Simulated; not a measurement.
# F6CdCr, r2SCAN +U: a self-consistent calculation at fixed positions

Program: an electronic-structure code (development build), plane waves with its own PAW datasets. The cell is a known structure type with other elements put in, at an estimated volume. It was generated, and needn't be a real material.

## Input

Lengths are in Å, energies in eV and positions fractional. Keys for the starting density, mixing and convergence are left out.

```yaml
crystal:
  lattice:
    - [5.21621586, 0.0, 0.0]
    - [-2.60810793, 4.5173793, 0.0]
    - [0.0, -3.01158282, 4.68520099]
  atoms:
    - { symbol: F, position: [0.421, 0.23, 0.249] }
    - { symbol: F, position: [0.019, 0.44, 0.249] }
    - { symbol: F, position: [0.809, 0.828, 0.249] }
    - { symbol: F, position: [0.579, 0.77, 0.751] }
    - { symbol: F, position: [0.981, 0.56, 0.751] }
    - { symbol: F, position: [0.191, 0.172, 0.751] }
    - { symbol: Cd, position: [0.5, 0.0, 0.5] }
    - { symbol: Cr, position: [0.0, 0.0, 0.0] }
kpoints:
  mp_grid: { grid: [4, 5, 4], shift: [0.5, 0.0, 0.0] }
magnetization:
  spin_polarized: true
scf:
  occupations: { method: methfessel_paxton, width: 0.0281 }
hamiltonian:
  pseudopotentials: { kind: paw }
  xc: r2scan
  hubbard:
    projectors: all-electron-ortho-atomic
    sites: [{ species: Cr, l: d, u_eff: 6.02 }]
basis:
  ecutwfc: 500
```

## Result

- Free energy: -16507.2770 eV per cell, -2063.4096 eV per atom (its zero depends on the PAW datasets)
- Energy extrapolated to zero smearing: -16507.2770 eV per cell
- Valence electrons: 76
- k-points at the start of the run: 40
- Spin: collinear
- Total spin moment of the cell: about 2.0 μB

Electrons near each atom are the smooth valence density's integral over a sphere (radii in Å: F 0.96, Cd 1.40, Cr 1.40). The spheres may overlap, only waves up to 11 Å⁻¹ are summed, and the values aren't ionic charges. The spin moments are the program's own, from other spheres that don't overlap.

| Atom | Electrons | Spin moment, μB |
|---|---|---|
| F 1 | 6.65 | -0.16 |
| F 2 | 6.65 | -0.17 |
| F 3 | 6.65 | -0.16 |
| F 4 | 6.65 | -0.16 |
| F 5 | 6.65 | -0.17 |
| F 6 | 6.65 | -0.16 |
| Cd 7 | 18.31 | 0.00 |
| Cr 8 | 13.37 | 2.50 |

Eigenvalues of the Hubbard occupation matrices (spin up; spin down):

- Cr 8 3d: 0.25 0.25 0.93 0.96 0.96; 0.05 0.05 0.05 0.17 0.17

Long-wave Fourier components of the smooth valence density, as its integral over the cell times exp(-iG·r), in electrons:

| h k l | d, Å | Re | Im |
|---|---|---|---|
| 0 0 1 | 4.685 | -5.03 | 0.00 |
| 0 1 -1 | 4.301 | 0.85 | 0.00 |
| 1 0 0 | 4.301 | 0.84 | 0.00 |
| 1 -1 0 | 4.301 | 0.85 | 0.00 |
| 0 1 0 | 3.800 | 21.4 | 0.00 |
| 1 0 -1 | 3.800 | 21.3 | 0.00 |
| 1 -1 1 | 3.800 | 21.3 | 0.00 |
| 0 1 -2 | 2.774 | 24.9 | 0.00 |
| 1 0 1 | 2.774 | 24.9 | 0.00 |
| 1 -1 -1 | 2.774 | 25.0 | 0.00 |
| 1 1 -1 | 2.608 | 7.11 | 0.00 |
| 1 -2 1 | 2.608 | 7.12 | 0.00 |
| 2 -1 0 | 2.608 | 7.12 | 0.00 |
| 0 1 1 | 2.387 | -8.14 | 0.00 |

This state isn't known to be the ground state.
